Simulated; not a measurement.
# I4C2H4, PBE: a self-consistent calculation at fixed positions

Program: an electronic-structure code (development build), plane waves with its own PAW datasets. The cell is strained, with displaced atoms. It was generated, and needn't be a real material.

## Input

Lengths are in Å, energies in eV and positions fractional. Keys for the starting density, mixing and convergence are left out.

```yaml
crystal:
  lattice:
    - [-3.626512, 0.004665, 7.459265]
    - [3.590063, -0.127334, 2.467641]
    - [-0.180467, 6.650985, 2.397693]
  atoms:
    - { symbol: I, position: [0.050375, 0.05539, 0.26582] }
    - { symbol: I, position: [0.554329, 0.552665, 0.273381] }
    - { symbol: I, position: [0.178963, 0.219069, 0.727142] }
    - { symbol: I, position: [0.69145, 0.670132, 0.734282] }
    - { symbol: C, position: [0.475775, 0.496179, 0.013659] }
    - { symbol: C, position: [0.019208, 0.999419, 0.984858] }
    - { symbol: H, position: [0.386734, 0.6073, 0.988628] }
    - { symbol: H, position: [0.892582, 0.111657, 0.005351] }
    - { symbol: H, position: [0.502754, 0.280125, 0.007035] }
    - { symbol: H, position: [0.00052, 0.738659, 0.00539] }
kpoints:
  mp_grid: { grid: [3, 4, 3], shift: [0.0, 0.5, 0.0] }
magnetization:
  spin_polarized: false
scf:
  occupations: { method: fermi_dirac }
  lower_state_search: "off"
hamiltonian:
  pseudopotentials: { kind: paw }
  xc: pbe
basis:
  ecutwfc: 420
```

## Result

- Free energy: -30613.8088 eV per cell, -3061.3809 eV per atom (its zero depends on the PAW datasets)
- Energy extrapolated to zero smearing: -30613.8088 eV per cell
- Valence electrons: 80
- k-points at the start of the run: 18
- Spin: not polarised

Electrons near each atom are the smooth valence density's integral over a sphere (radii in Å: I 1.40, C 1.06, H 0.66). The spheres may overlap, only waves up to 11 Å⁻¹ are summed, and the values aren't ionic charges.

| Atom | Electrons |
|---|---|
| I 1 | 15.12 |
| I 2 | 15.07 |
| I 3 | 15.14 |
| I 4 | 15.03 |
| C 5 | 4.42 |
| C 6 | 4.18 |
| H 7 | 1.20 |
| H 8 | 0.91 |
| H 9 | 1.09 |
| H 10 | 0.79 |

Long-wave Fourier components of the smooth valence density, as its integral over the cell times exp(-iG·r), in electrons:

| h k l | d, Å | Re | Im |
|---|---|---|---|
| 1 0 0 | 7.819 | 1.27 | -0.13 |
| 0 0 1 | 6.673 | 3.24 | 0.01 |
| 1 0 1 | 6.058 | 0.10 | 0.69 |
| 1 0 -1 | 4.455 | 0.48 | -1.78 |
| 0 1 0 | 4.287 | -3.94 | -1.62 |
| 1 1 0 | 3.947 | 8.76 | -30.2 |
| 2 0 1 | 3.930 | 9.71 | -30.2 |
| 2 0 0 | 3.910 | 9.86 | -31.0 |
| 1 1 1 | 3.837 | 8.56 | -30.6 |
| 0 1 1 | 3.788 | 1.40 | -2.58 |
| 1 -1 0 | 3.595 | 51.2 | 1.57 |
| 1 0 2 | 3.470 | -2.22 | -2.11 |
| 0 1 -1 | 3.449 | -0.40 | 3.24 |
| 0 0 2 | 3.337 | -35.2 | 0.12 |

This state isn't known to be the ground state.
